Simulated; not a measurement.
# Sn4Si2Pb2I4, PBE: a self-consistent calculation at fixed positions

Program: an electronic-structure code (development build), plane waves with its own PAW datasets. The cell is a stack of two films. It was generated, and needn't be a real material.

## Input

Lengths are in Å, energies in eV and positions fractional. Keys for the starting density, mixing and convergence are left out.

```yaml
crystal:
  lattice:
    - [4.527477, 0.00712, -0.006311]
    - [0.010635, 6.750324, -0.004489]
    - [-0.018046, -0.008594, 13.021042]
  atoms:
    - { symbol: Sn, position: [0.860972, 0.483183, 0.091349] }
    - { symbol: Sn, position: [0.338819, 0.015815, 0.256591] }
    - { symbol: Sn, position: [0.845589, 0.994808, 0.091687] }
    - { symbol: Sn, position: [0.41179, 0.498258, 0.239399] }
    - { symbol: Si, position: [0.396058, 0.235394, 0.071999] }
    - { symbol: Si, position: [0.901071, 0.735817, 0.250812] }
    - { symbol: Pb, position: [0.821811, 0.350298, 0.587707] }
    - { symbol: Pb, position: [0.328155, 0.378594, 0.925441] }
    - { symbol: I, position: [0.323952, 0.175981, 0.501375] }
    - { symbol: I, position: [0.8482, 0.194368, 0.80598] }
    - { symbol: I, position: [0.779111, 0.551005, 0.384084] }
    - { symbol: I, position: [0.36209, 0.593996, 0.703895] }
kpoints:
  mp_grid: { grid: [4, 3, 2], shift: [0.0, 0.0, 0.5] }
magnetization:
  spin_polarized: false
scf:
  occupations: { method: gaussian, width: 0.2719 }
  lower_state_search: "off"
hamiltonian:
  pseudopotentials: { kind: paw }
  xc: pbe
basis:
  ecutwfc: 420
```

## Result

- Free energy: -79225.8782 eV per cell, -6602.1565 eV per atom (its zero depends on the PAW datasets)
- Energy extrapolated to zero smearing: -79225.8246 eV per cell
- Valence electrons: 160
- k-points at the start of the run: 12
- Spin: not polarised

Electrons near each atom are the smooth valence density's integral over a sphere (radii in Å: Sn 1.40, Si 1.40, Pb 1.40, I 1.40). The spheres may overlap, only waves up to 11 Å⁻¹ are summed, and the values aren't ionic charges.

| Atom | Electrons |
|---|---|
| Sn 1 | 12.36 |
| Sn 2 | 12.20 |
| Sn 3 | 12.25 |
| Sn 4 | 12.47 |
| Si 5 | 3.78 |
| Si 6 | 3.71 |
| Pb 7 | 12.07 |
| Pb 8 | 12.27 |
| I 9 | 15.22 |
| I 10 | 15.13 |
| I 11 | 15.44 |
| I 12 | 15.12 |

Long-wave Fourier components of the smooth valence density, as its integral over the cell times exp(-iG·r), in electrons:

| h k l | d, Å | Re | Im |
|---|---|---|---|
| 0 0 1 | 13.021 | -0.83 | -13.4 |
| 0 1 0 | 6.750 | -30.6 | -34.7 |
| 0 0 2 | 6.511 | -10.4 | -10.3 |
| 0 1 -1 | 5.996 | -10.2 | 5.06 |
| 0 1 1 | 5.990 | 22.7 | -4.90 |
| 0 1 -2 | 4.689 | -0.20 | -17.2 |
| 0 1 2 | 4.683 | 7.19 | -21.3 |
| 1 0 0 | 4.527 | -6.71 | 4.09 |
| 0 0 3 | 4.340 | -7.92 | -5.19 |
| 1 0 -1 | 4.280 | 7.04 | 1.92 |
| 1 0 1 | 4.273 | 12.5 | 9.94 |
| 1 1 0 | 3.765 | 6.76 | -9.24 |
| 1 -1 0 | 3.755 | 7.70 | -4.06 |
| 1 0 -2 | 3.722 | 7.20 | 12.2 |

This state isn't known to be the ground state.
